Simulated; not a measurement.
# O10La3Re2Ge, a composed functional: a self-consistent calculation at fixed positions

Program: an electronic-structure code (development build), plane waves with its own PAW datasets. The cell is a crystal's, with a point defect. It was generated, and needn't be a real material.

## Input

Lengths are in Å, energies in eV and positions fractional. Keys for the starting density, mixing and convergence are left out.

```yaml
crystal:
  lattice:
    - [4.145086, 4.089832, -0.115595]
    - [4.085579, -4.03006, 0.175433]
    - [3.135225, 0.260839, -6.647973]
  atoms:
    - { symbol: O, position: [0.674683, 0.669198, 0.528459] }
    - { symbol: O, position: [0.323772, 0.327415, 0.474949] }
    - { symbol: O, position: [0.908187, 0.898025, 0.718582] }
    - { symbol: O, position: [0.091817, 0.102173, 0.27922] }
    - { symbol: La, position: [0.254911, 0.746993, 0.506594] }
    - { symbol: La, position: [0.744554, 0.256507, 0.500371] }
    - { symbol: O, position: [0.408147, 0.872546, 0.788353] }
    - { symbol: O, position: [0.139592, 0.59806, 0.205212] }
    - { symbol: O, position: [0.607463, 0.136866, 0.206023] }
    - { symbol: O, position: [0.870188, 0.396502, 0.791061] }
    - { symbol: La, position: [0.997276, 0.001741, 0.999249] }
    - { symbol: Re, position: [0.637084, 0.63488, 0.825262] }
    - { symbol: Re, position: [0.362717, 0.364279, 0.17647] }
    - { symbol: O, position: [0.642848, 0.643989, 0.095775] }
    - { symbol: O, position: [0.356233, 0.353264, 0.901602] }
    - { symbol: Ge, position: [0.474826, 0.911347, 0.095177] }
kpoints:
  mp_grid: { grid: [4, 3, 3], shift: [0.5, 0.5, 0.5] }
magnetization:
  spin_polarized: false
scf:
  occupations: { method: fermi_dirac }
  lower_state_search: "off"
hamiltonian:
  pseudopotentials: { kind: paw }
  xc: { exchange: r2scan, correlation: pbesol }
total_charge: -2
basis:
  ecutwfc: 500
```

## Result

- Free energy: -50605.1879 eV per cell, -3162.8242 eV per atom (its zero depends on the PAW datasets)
- Energy extrapolated to zero smearing: -50605.0781 eV per cell
- Valence electrons: 139
- k-points at the start of the run: 18
- Spin: not polarised

Electrons near each atom are the smooth valence density's integral over a sphere (radii in Å: O 0.95, La 1.40, Re 1.40, Ge 1.40). The spheres may overlap, only waves up to 11 Å⁻¹ are summed, and the values aren't ionic charges.

| Atom | Electrons |
|---|---|
| O 1 | 5.74 |
| O 2 | 5.73 |
| O 3 | 5.81 |
| O 4 | 5.81 |
| La 5 | 8.26 |
| La 6 | 8.14 |
| O 7 | 5.79 |
| O 8 | 5.81 |
| O 9 | 5.84 |
| O 10 | 5.76 |
| La 11 | 8.21 |
| Re 12 | 14.43 |
| Re 13 | 14.52 |
| O 14 | 5.90 |
| O 15 | 5.72 |
| Ge 16 | 13.79 |

Long-wave Fourier components of the smooth valence density, as its integral over the cell times exp(-iG·r), in electrons:

| h k l | d, Å | Re | Im |
|---|---|---|---|
| 0 0 1 | 6.658 | 15.5 | -6.43 |
| 0 1 0 | 5.540 | -3.10 | 5.83 |
| 1 0 0 | 5.446 | -24.9 | -1.79 |
| 1 0 1 | 5.218 | -33.0 | 5.23 |
| 0 1 1 | 4.944 | -10.3 | -0.47 |
| 1 1 1 | 4.066 | 8.74 | -1.69 |
| 1 -1 0 | 4.052 | 15.3 | 4.83 |
| 0 1 -1 | 3.796 | 19.9 | 9.37 |
| 1 1 0 | 3.735 | -1.17 | -7.15 |
| 1 0 -1 | 3.632 | 6.54 | -6.87 |
| 1 -1 1 | 3.577 | 10.4 | 9.03 |
| 1 0 2 | 3.433 | -6.92 | 9.07 |
| 1 -1 -1 | 3.356 | 2.79 | -1.44 |
| 0 0 2 | 3.329 | -5.80 | -10.3 |

This state isn't known to be the ground state.
